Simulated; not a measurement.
# BNd, a composed functional +U: a self-consistent calculation at fixed positions

Program: an electronic-structure code (development build), plane waves with its own PAW datasets. The cell is a known structure type with other elements put in, then strained and with its atoms displaced. It was generated, and needn't be a real material.

## Input

Lengths are in Å, energies in eV and positions fractional. Keys for the starting density, mixing and convergence are left out.

```yaml
crystal:
  lattice:
    - [0.006195, 2.573411, 2.578835]
    - [2.584017, -0.000345, 2.585375]
    - [2.578123, 2.574056, 0.00555]
  atoms:
    - { symbol: B, position: [0.431897, 0.47792, 0.522498] }
    - { symbol: Nd, position: [0.969977, 0.963002, 0.097413] }
kpoints:
  mp_grid: { grid: [6, 6, 6], shift: [0.5, 0.0, 0.5] }
magnetization:
  spin_polarized: false
scf:
  occupations: { method: fermi_dirac, width: 0.128 }
hamiltonian:
  pseudopotentials: { kind: paw }
  xc: { exchange: r2scan, correlation: pbesol }
  hubbard:
    projectors: all-electron-ortho-atomic
    sites: [{ species: Nd, l: f, u_eff: 5.62 }]
basis:
  ecutwfc: 500
```

## Result

- Free energy: -7506.8313 eV per cell, -3753.4157 eV per atom (its zero depends on the PAW datasets)
- Energy extrapolated to zero smearing: -7506.7410 eV per cell
- Valence electrons: 17
- k-points at the start of the run: 108
- Spin: not polarised

Electrons near each atom are the smooth valence density's integral over a sphere (radii in Å: B 1.15, Nd 1.40). The spheres may overlap, only waves up to 11 Å⁻¹ are summed, and the values aren't ionic charges.

| Atom | Electrons |
|---|---|
| B 1 | 2.84 |
| Nd 2 | 11.77 |

Eigenvalues of the Hubbard occupation matrices (for one spin):

- Nd 2 4f: 0.01 0.01 0.01 0.02 0.02 0.42 1.00

Long-wave Fourier components of the smooth valence density, as its integral over the cell times exp(-iG·r), in electrons:

| h k l | d, Å | Re | Im |
|---|---|---|---|
| 0 1 0 | 2.981 | 4.81 | 1.29 |
| 1 1 1 | 2.980 | 5.01 | -1.90 |
| 0 0 1 | 2.972 | 3.79 | -3.53 |
| 1 0 0 | 2.971 | 4.98 | 0.57 |
| 1 1 0 | 2.579 | 5.64 | 2.72 |
| 0 1 1 | 2.578 | 5.92 | -1.87 |
| 1 0 1 | 2.574 | 5.76 | -1.70 |
| 1 2 1 | 1.828 | 2.54 | 0.22 |
| 0 1 -1 | 1.822 | 1.77 | 1.79 |
| 2 1 1 | 1.822 | 2.46 | 0.18 |
| 1 1 2 | 1.822 | 1.83 | -1.57 |
| 1 -1 0 | 1.821 | 2.54 | -0.03 |
| 1 0 -1 | 1.819 | 1.82 | 1.79 |
| 1 2 0 | 1.557 | 0.91 | 0.68 |

This state isn't known to be the ground state.
